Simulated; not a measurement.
# Ca2Ni8Si2, PBE: a self-consistent calculation at fixed positions

Program: an electronic-structure code (development build), plane waves with its own PAW datasets. The cell is a known structure type with other elements put in, then strained and with its atoms displaced. It was generated, and needn't be a real material.

## Input

Lengths are in Å, energies in eV and positions fractional. Keys for the starting density, mixing and convergence are left out.

```yaml
crystal:
  lattice:
    - [2.623589, 4.545345, 0.012125]
    - [-2.642622, 4.556334, 0.016338]
    - [-0.005692, 0.022201, 7.164763]
  atoms:
    - { symbol: Ca, position: [0.009324, 0.012043, 0.512218] }
    - { symbol: Ni, position: [0.550135, 0.491121, 0.170114] }
    - { symbol: Ni, position: [0.521406, 0.992342, 0.225916] }
    - { symbol: Ni, position: [0.99353, 0.48221, 0.185489] }
    - { symbol: Ni, position: [0.001411, 0.486927, 0.781072] }
    - { symbol: Ni, position: [0.414518, 0.059452, 0.776335] }
    - { symbol: Ni, position: [0.467009, 0.524926, 0.802739] }
    - { symbol: Ni, position: [0.339419, 0.395978, 0.510413] }
    - { symbol: Ni, position: [0.690092, 0.629445, 0.528607] }
    - { symbol: Ca, position: [0.993084, 0.961073, 0.990374] }
    - { symbol: Si, position: [0.338516, 0.295959, 0.00033] }
    - { symbol: Si, position: [0.64228, 0.647533, 0.969892] }
kpoints:
  mp_grid: { grid: [4, 4, 3], shift: [0.5, 0.0, 0.5] }
magnetization:
  spin_polarized: false
scf:
  occupations: { method: fermi_dirac }
  lower_state_search: "off"
hamiltonian:
  pseudopotentials: { kind: paw }
  xc: pbe
basis:
  ecutwfc: 420
```

## Result

- Free energy: -51622.4559 eV per cell, -4301.8713 eV per atom (its zero depends on the PAW datasets)
- Energy extrapolated to zero smearing: -51622.3253 eV per cell
- Valence electrons: 172
- k-points at the start of the run: 24
- Spin: not polarised

Electrons near each atom are the smooth valence density's integral over a sphere (radii in Å: Ca 1.40, Ni 1.38, Si 1.40). The spheres may overlap, only waves up to 11 Å⁻¹ are summed, and the values aren't ionic charges.

| Atom | Electrons |
|---|---|
| Ca 1 | 8.45 |
| Ni 2 | 18.26 |
| Ni 3 | 17.76 |
| Ni 4 | 18.01 |
| Ni 5 | 18.24 |
| Ni 6 | 18.21 |
| Ni 7 | 18.48 |
| Ni 8 | 17.47 |
| Ni 9 | 17.48 |
| Ca 10 | 8.65 |
| Si 11 | 5.03 |
| Si 12 | 5.93 |

Long-wave Fourier components of the smooth valence density, as its integral over the cell times exp(-iG·r), in electrons:

| h k l | d, Å | Re | Im |
|---|---|---|---|
| 0 0 1 | 7.165 | 1.82 | 8.16 |
| 0 1 0 | 4.566 | -43.3 | -3.76 |
| 1 1 0 | 4.551 | -27.4 | -6.03 |
| 1 0 0 | 4.550 | -30.3 | -2.79 |
| 0 1 1 | 3.859 | 5.11 | -6.00 |
| 1 1 1 | 3.852 | 4.52 | -1.87 |
| 1 0 1 | 3.844 | 19.5 | 0.68 |
| 0 1 -1 | 3.843 | 2.83 | 3.70 |
| 1 0 -1 | 3.838 | -11.3 | -0.79 |
| 1 1 -1 | 3.831 | 3.82 | -2.25 |
| 0 0 2 | 3.582 | -26.6 | -14.7 |
| 0 1 2 | 2.825 | 6.03 | 18.3 |
| 1 1 2 | 2.823 | 26.2 | 10.4 |
| 1 0 2 | 2.817 | 27.7 | 5.17 |

This state isn't known to be the ground state.
